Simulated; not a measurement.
# SrFeO2, r2SCAN +U: a self-consistent calculation at fixed positions

Program: an electronic-structure code (development build), plane waves with its own PAW datasets. The cell is a known structure type with other elements put in, then strained and with its atoms displaced. It was generated, and needn't be a real material.

## Input

Lengths are in Å, energies in eV and positions fractional. Keys for the starting density, mixing and convergence are left out.

```yaml
crystal:
  lattice:
    - [4.081833, -0.001241, -0.012381]
    - [-0.001241, 4.0498, 0.002712]
    - [-0.010674, 0.002338, 3.500845]
  atoms:
    - { symbol: Sr, position: [0.492796, 0.478596, 0.485158] }
    - { symbol: Fe, position: [0.984753, 0.014561, 0.037559] }
    - { symbol: O, position: [0.495851, 0.997009, 0.984733] }
    - { symbol: O, position: [0.014616, 0.521614, 0.965572] }
kpoints:
  mp_grid: { grid: [5, 5, 5], shift: [0.0, 0.5, 0.0] }
magnetization:
  spin_polarized: true
scf:
  occupations: { method: fermi_dirac }
hamiltonian:
  pseudopotentials: { kind: paw }
  xc: r2scan
  hubbard:
    projectors: all-electron-ortho-atomic
    sites: [{ species: Fe, l: d, u_eff: 6.81 }]
basis:
  ecutwfc: 500
```

## Result

- Free energy: -9179.9007 eV per cell, -2294.9752 eV per atom (its zero depends on the PAW datasets)
- Energy extrapolated to zero smearing: -9179.9004 eV per cell
- Valence electrons: 38
- k-points at the start of the run: 63
- Spin: collinear
- Total spin moment of the cell: about 4.0 μB

Electrons near each atom are the smooth valence density's integral over a sphere (radii in Å: Sr 1.40, Fe 1.40, O 0.95). The spheres may overlap, only waves up to 11 Å⁻¹ are summed, and the values aren't ionic charges. The spin moments are the program's own, from other spheres that don't overlap.

| Atom | Electrons | Spin moment, μB |
|---|---|---|
| Sr 1 | 8.08 | 0.00 |
| Fe 2 | 15.43 | 3.45 |
| O 3 | 5.72 | 0.07 |
| O 4 | 5.71 | 0.07 |

Eigenvalues of the Hubbard occupation matrices (spin up; spin down):

- Fe 2 3d: 0.97 0.99 1.00 1.00 1.00; 0.03 0.03 0.05 0.14 0.93

Long-wave Fourier components of the smooth valence density, as the integral over the cell of the density times exp(-iG·r), in electrons:

| h k l | d, Å | Re | Im |
|---|---|---|---|
| 1 0 0 | 4.082 | 6.52 | 0.33 |
| 0 1 0 | 4.050 | 6.64 | -1.19 |
| 0 0 1 | 3.501 | 16.2 | -1.77 |
| 1 -1 0 | 2.876 | 6.33 | 1.44 |
| 1 1 0 | 2.874 | 6.58 | 1.66 |
| 1 0 -1 | 2.665 | 13.7 | 2.24 |
| 0 1 1 | 2.650 | 13.7 | -2.34 |
| 1 0 1 | 2.649 | 14.3 | -0.90 |
| 0 1 -1 | 2.647 | 14.5 | 2.77 |
| 1 -1 -1 | 2.228 | -1.39 | 5.26 |
| 1 1 -1 | 2.225 | -0.59 | 3.62 |
| 1 1 1 | 2.218 | -0.75 | -3.36 |
| 1 -1 1 | 2.216 | -0.52 | -1.70 |
| 2 0 0 | 2.041 | 17.2 | 1.48 |

This state isn't known to be the ground state.
